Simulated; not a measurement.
# Ca2Pd4Si3, PBE: a self-consistent calculation at fixed positions

Program: an electronic-structure code (development build), plane waves with its own PAW datasets. The cell is a crystal's, with a point defect. It was generated, and needn't be a real material.

## Input

Lengths are in Å, energies in eV and positions fractional. Keys for the starting density, mixing and convergence are left out.

```yaml
crystal:
  lattice:
    - [-2.086054, 6.171583, 4.73674]
    - [4.102428, -0.006401, -0.021762]
    - [2.073251, 2.05378, -4.737843]
  atoms:
    - { symbol: Ca, position: [0.000395, 0.984327, 0.014003] }
    - { symbol: Ca, position: [0.507679, 0.015893, 0.49793] }
    - { symbol: Pd, position: [0.3696, 0.24235, 0.872788] }
    - { symbol: Pd, position: [0.872998, 0.267522, 0.370129] }
    - { symbol: Pd, position: [0.119139, 0.761326, 0.615387] }
    - { symbol: Pd, position: [0.624829, 0.746454, 0.127943] }
    - { symbol: Si, position: [0.686504, 0.364407, 0.95874] }
    - { symbol: Si, position: [0.306371, 0.637612, 0.033215] }
    - { symbol: Si, position: [0.81918, 0.633902, 0.546311] }
kpoints:
  mp_grid: { grid: [3, 5, 4], shift: [0.0, 0.0, 0.5] }
magnetization:
  spin_polarized: false
scf:
  occupations: { method: fermi_dirac }
  lower_state_search: "off"
hamiltonian:
  pseudopotentials: { kind: paw }
  xc: pbe
basis:
  ecutwfc: 420
```

## Result

- Free energy: -33437.7283 eV per cell, -3715.3031 eV per atom (its zero depends on the PAW datasets)
- Energy extrapolated to zero smearing: -33437.6482 eV per cell
- Valence electrons: 104
- k-points at the start of the run: 30
- Spin: not polarised

Electrons near each atom are the smooth valence density's integral over a sphere (radii in Å: Ca 1.40, Pd 1.40, Si 1.40). The spheres may overlap, only waves up to 11 Å⁻¹ are summed, and the values aren't ionic charges.

| Atom | Electrons |
|---|---|
| Ca 1 | 8.52 |
| Ca 2 | 8.50 |
| Pd 3 | 17.61 |
| Pd 4 | 17.71 |
| Pd 5 | 17.51 |
| Pd 6 | 17.80 |
| Si 7 | 3.97 |
| Si 8 | 3.85 |
| Si 9 | 4.03 |

Long-wave Fourier components of the smooth valence density, as its integral over the cell times exp(-iG·r), in electrons:

| h k l | d, Å | Re | Im |
|---|---|---|---|
| 1 0 0 | 7.542 | -0.32 | 3.50 |
| 0 0 1 | 5.003 | 1.81 | -0.90 |
| 1 0 -1 | 4.726 | -45.7 | -2.21 |
| 1 -1 -1 | 3.778 | 10.0 | 1.52 |
| 1 0 1 | 3.772 | 10.2 | -2.25 |
| 2 0 0 | 3.771 | 9.22 | 0.50 |
| 0 1 0 | 3.749 | 9.43 | 1.31 |
| 0 1 1 | 3.606 | 0.42 | 0.60 |
| 1 -1 0 | 3.602 | -0.85 | -5.02 |
| 2 0 -1 | 3.435 | -1.87 | 0.99 |
| 2 -1 -1 | 3.188 | 1.15 | 1.38 |
| 1 1 0 | 3.156 | 0.06 | -0.85 |
| 2 -1 0 | 2.909 | -31.3 | -3.65 |
| 1 1 1 | 2.900 | -31.4 | -1.29 |

This state isn't known to be the ground state.
